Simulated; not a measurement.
# Li2Yb2F8, PBE: a self-consistent calculation at fixed positions

Program: an electronic-structure code (development build), plane waves with its own PAW datasets. The cell is strained, with displaced atoms. It was generated, and needn't be a real material.

## Input

Lengths are in Å, energies in eV and positions fractional. Keys for the starting density, mixing and convergence are left out.

```yaml
crystal:
  lattice:
    - [-0.038628, 5.200521, 0.012411]
    - [5.304123, -0.038628, 0.013704]
    - [2.618615, 2.568148, -5.244717]
  atoms:
    - { symbol: Li, position: [0.359511, 0.111224, 0.754381] }
    - { symbol: Li, position: [0.624236, 0.896643, 0.257029] }
    - { symbol: Yb, position: [0.868203, 0.622043, 0.752648] }
    - { symbol: Yb, position: [0.112667, 0.378726, 0.258622] }
    - { symbol: F, position: [0.884662, 0.684531, 0.081941] }
    - { symbol: F, position: [0.185359, 0.043566, 0.606857] }
    - { symbol: F, position: [0.546829, 0.211375, 0.096195] }
    - { symbol: F, position: [0.745736, 0.370312, 0.600778] }
    - { symbol: F, position: [0.140744, 0.324074, 0.907404] }
    - { symbol: F, position: [0.808745, 0.961451, 0.42017] }
    - { symbol: F, position: [0.455367, 0.759836, 0.918334] }
    - { symbol: F, position: [0.275195, 0.640394, 0.396168] }
kpoints:
  mp_grid: { grid: [4, 4, 4], shift: [0.0, 0.0, 0.0] }
magnetization:
  spin_polarized: false
scf:
  occupations: { method: fermi_dirac }
  lower_state_search: "off"
hamiltonian:
  pseudopotentials: { kind: paw }
  xc: pbe
basis:
  ecutwfc: 420
```

## Result

- Free energy: -34484.5320 eV per cell, -2873.7110 eV per atom (its zero depends on the PAW datasets)
- Energy extrapolated to zero smearing: -34484.1948 eV per cell
- Valence electrons: 110
- k-points at the start of the run: 36
- Spin: not polarised

Electrons near each atom are the smooth valence density's integral over a sphere (radii in Å: Li 1.40, Yb 1.40, F 0.96). The spheres may overlap, only waves up to 11 Å⁻¹ are summed, and the values aren't ionic charges.

| Atom | Electrons |
|---|---|
| Li 1 | 4.28 |
| Li 2 | 4.31 |
| Yb 3 | 21.90 |
| Yb 4 | 21.90 |
| F 5 | 6.73 |
| F 6 | 6.74 |
| F 7 | 6.73 |
| F 8 | 6.75 |
| F 9 | 6.72 |
| F 10 | 6.74 |
| F 11 | 6.73 |
| F 12 | 6.73 |

Long-wave Fourier components of the smooth valence density, as its integral over the cell times exp(-iG·r), in electrons:

| h k l | d, Å | Re | Im |
|---|---|---|---|
| 0 0 1 | 5.258 | 0.14 | 0.72 |
| 0 1 0 | 4.746 | -24.6 | 0.38 |
| 0 1 1 | 4.725 | -23.6 | 1.16 |
| 1 0 0 | 4.670 | 25.4 | 1.05 |
| 1 0 1 | 4.652 | -24.7 | -0.51 |
| 1 -1 0 | 3.741 | -3.50 | 0.70 |
| 1 1 1 | 3.686 | 3.31 | 0.76 |
| 1 -1 1 | 3.048 | 35.6 | 2.23 |
| 1 -1 -1 | 3.048 | -35.4 | -5.77 |
| 1 1 0 | 3.028 | -35.0 | -1.64 |
| 1 1 2 | 3.008 | 31.9 | 1.29 |
| 0 1 -1 | 2.931 | 8.83 | 1.47 |
| 0 1 2 | 2.917 | 10.2 | -1.36 |
| 1 0 -1 | 2.913 | 9.14 | -0.31 |

This state isn't known to be the ground state.
